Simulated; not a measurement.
# Se4BAs, a composed functional: a self-consistent calculation at fixed positions

Program: an electronic-structure code (development build), plane waves with its own PAW datasets. The cell is a known structure type with other elements put in, at an estimated volume. It was generated, and needn't be a real material.

## Input

Lengths are in Å, energies in eV and positions fractional. Keys for the starting density, mixing and convergence are left out.

```yaml
crystal:
  lattice:
    - [0.0, 5.537144, 0.0]
    - [5.906287, 0.0, 0.0]
    - [2.953144, 2.768572, -4.767218]
  atoms:
    - { symbol: Se, position: [0.405, 0.315, 0.77] }
    - { symbol: Se, position: [0.825, 0.915, 0.77] }
    - { symbol: Se, position: [0.595, 0.085, 0.23] }
    - { symbol: Se, position: [0.175, 0.685, 0.23] }
    - { symbol: B, position: [0.5, 0.0, 0.0] }
    - { symbol: As, position: [0.0, 0.0, 0.0] }
kpoints:
  mp_grid: { grid: [4, 4, 4], shift: [0.0, 0.0, 0.0] }
magnetization:
  spin_polarized: false
scf:
  occupations: { method: fermi_dirac }
  lower_state_search: "off"
hamiltonian:
  pseudopotentials: { kind: paw }
  xc: { exchange: { rpbe: 0.64, rpw86: 0.36 }, correlation: pbe }
basis:
  ecutwfc: 420
```

## Result

- Free energy: -26968.4566 eV per cell, -4494.7428 eV per atom (its zero depends on the PAW datasets)
- Energy extrapolated to zero smearing: -26968.4541 eV per cell
- Valence electrons: 82
- k-points at the start of the run: 18
- Spin: not polarised

Electrons near each atom are the smooth valence density's integral over a sphere (radii in Å: Se 1.40, B 1.15, As 1.40). The spheres may overlap, only waves up to 11 Å⁻¹ are summed, and the values aren't ionic charges.

| Atom | Electrons |
|---|---|
| Se 1 | 15.23 |
| Se 2 | 15.23 |
| Se 3 | 15.23 |
| Se 4 | 15.23 |
| B 5 | 3.30 |
| As 6 | 14.53 |

Long-wave Fourier components of the smooth valence density, as its integral over the cell times exp(-iG·r), in electrons:

| h k l | d, Å | Re | Im |
|---|---|---|---|
| 0 1 0 | 5.021 | 27.4 | 0.00 |
| 0 1 1 | 5.021 | 27.4 | 0.00 |
| 1 0 0 | 4.788 | 0.19 | 0.00 |
| 1 0 1 | 4.788 | 0.19 | 0.00 |
| 0 0 1 | 4.767 | 21.4 | 0.00 |
| 1 1 1 | 4.040 | 5.78 | 0.00 |
| 1 -1 0 | 4.040 | 5.78 | 0.00 |
| 1 1 0 | 3.082 | 8.28 | 40.5 |
| 1 -1 1 | 3.082 | 8.28 | 40.5 |
| 1 1 2 | 3.082 | 8.28 | -40.5 |
| 1 -1 -1 | 3.082 | 8.28 | -40.5 |
| 0 2 1 | 2.953 | -23.2 | 0.00 |
| 0 1 -1 | 2.799 | 3.36 | 0.00 |
| 0 1 2 | 2.799 | 3.36 | 0.00 |

This state isn't known to be the ground state.
